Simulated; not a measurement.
# SrTl, r2SCAN: a self-consistent calculation at fixed positions

Program: an electronic-structure code (development build), plane waves with its own PAW datasets. The cell is strained, with displaced atoms. It was generated, and needn't be a real material.

## Input

Lengths are in Å, energies in eV and positions fractional. Keys for the starting density, mixing and convergence are left out.

```yaml
crystal:
  lattice:
    - [4.129066, 0.00971, 0.042645]
    - [0.00971, 4.126889, 0.007606]
    - [0.042645, 0.007606, 4.102123]
  atoms:
    - { symbol: Sr, position: [0.96465, 0.914343, 0.04346] }
    - { symbol: Tl, position: [0.52104, 0.531663, 0.678505] }
kpoints:
  mp_grid: { grid: [4, 4, 5], shift: [0.5, 0.5, 0.0] }
magnetization:
  spin_polarized: false
scf:
  occupations: { method: methfessel_paxton, width: 0.0408 }
  lower_state_search: "off"
hamiltonian:
  pseudopotentials: { kind: paw }
  xc: r2scan
basis:
  ecutwfc: 500
```

## Result

- Free energy: -15014.1513 eV per cell, -7507.0757 eV per atom (its zero depends on the PAW datasets)
- Energy extrapolated to zero smearing: -15014.1512 eV per cell
- Valence electrons: 23
- k-points at the start of the run: 40
- Spin: not polarised

Electrons near each atom are the smooth valence density's integral over a sphere (radii in Å: Sr 1.40, Tl 1.40). The spheres may overlap, only waves up to 11 Å⁻¹ are summed, and the values aren't ionic charges.

| Atom | Electrons |
|---|---|
| Sr 1 | 8.05 |
| Tl 2 | 11.37 |

Long-wave Fourier components of the smooth valence density, as its integral over the cell times exp(-iG·r), in electrons:

| h k l | d, Å | Re | Im |
|---|---|---|---|
| 1 0 0 | 4.128 | -3.01 | 2.58 |
| 0 1 0 | 4.127 | -3.64 | 5.01 |
| 0 0 1 | 4.101 | 2.00 | 6.58 |
| 1 0 1 | 2.940 | 6.54 | -6.63 |
| 1 1 0 | 2.925 | 9.51 | 0.87 |
| 0 1 1 | 2.914 | 5.89 | -5.30 |
| 1 -1 0 | 2.912 | 10.8 | -0.93 |
| 0 1 -1 | 2.904 | 7.05 | 8.49 |
| 1 0 -1 | 2.880 | 7.44 | 7.56 |
| 1 1 1 | 2.401 | 2.55 | 6.66 |
| 1 -1 1 | 2.388 | 0.36 | 2.49 |
| 1 1 -1 | 2.362 | -1.78 | -0.64 |
| 1 -1 -1 | 2.361 | 1.55 | -4.74 |
| 2 0 0 | 2.064 | 6.15 | 0.01 |

This state isn't known to be the ground state.
